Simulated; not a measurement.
# CH3F, r2SCAN: a self-consistent calculation at fixed positions

Program: an electronic-structure code (development build), plane waves with its own PAW datasets. The system is an isolated atom, molecule or cluster in a periodic box.

## Input

Lengths are in Å, energies in eV and positions fractional. Keys for the starting density, mixing and convergence are left out.

```yaml
crystal:
  lattice:
    - [13.183221, 0.0, 0.0]
    - [0.0, 13.648225, 0.0]
    - [0.0, 0.0, 13.517335]
  atoms:
    - { symbol: C, position: [0.519390671, 0.513488458, 0.493807644] }
    - { symbol: H, position: [0.559765414, 0.493802812, 0.570646878] }
    - { symbol: H, position: [0.545820378, 0.574764501, 0.457303905] }
    - { symbol: H, position: [0.440234586, 0.519644522, 0.510904673] }
    - { symbol: F, position: [0.520123441, 0.425235499, 0.429353122] }
kpoints:
  mp_grid: { grid: [1, 1, 1], shift: [0.0, 0.0, 0.0] }
magnetization:
  spin_polarized: false
scf:
  occupations: { method: gaussian, width: 0.1358 }
  lower_state_search: "off"
hamiltonian:
  pseudopotentials: { kind: paw }
  xc: r2scan
basis:
  ecutwfc: 500
```

## Result

- Free energy: -1108.7728 eV per cell, -221.7546 eV per atom (its zero depends on the PAW datasets)
- Energy extrapolated to zero smearing: -1108.7728 eV per cell
- Valence electrons: 14
- k-points at the start of the run: 1
- Spin: not polarised

Electrons near each atom are the smooth valence density's integral over a sphere (radii in Å: C 1.06, H 0.66, F 0.96). The spheres may overlap, only waves up to 11 Å⁻¹ are summed, and the values aren't ionic charges.

| Atom | Electrons |
|---|---|
| C 1 | 4.51 |
| H 2 | 0.76 |
| H 3 | 0.96 |
| H 4 | 0.91 |
| F 5 | 6.75 |

Long-wave Fourier components of the smooth valence density, as its integral over the cell times exp(-iG·r), in electrons:

| h k l | d, Å | Re | Im |
|---|---|---|---|
| 0 1 0 | 13.648 | -12.8 | -2.43 |
| 0 0 1 | 13.517 | -12.9 | -3.00 |
| 1 0 0 | 13.183 | -13.5 | 1.63 |
| 0 1 1 | 9.604 | 10.6 | 4.69 |
| 0 1 -1 | 9.604 | 13.1 | -0.51 |
| 1 1 0 | 9.482 | 12.6 | 0.92 |
| 1 -1 0 | 9.482 | 12.0 | -3.86 |
| 1 0 1 | 9.438 | 12.8 | 1.47 |
| 1 0 -1 | 9.438 | 12.1 | -4.41 |
| 1 1 1 | 7.763 | -10.7 | -3.43 |
| 1 1 -1 | 7.763 | -12.6 | 1.96 |
| 1 -1 1 | 7.763 | -12.6 | 0.98 |
| 1 -1 -1 | 7.763 | -9.60 | 5.82 |
| 0 2 0 | 6.824 | 9.72 | 4.07 |

This state isn't known to be the ground state.
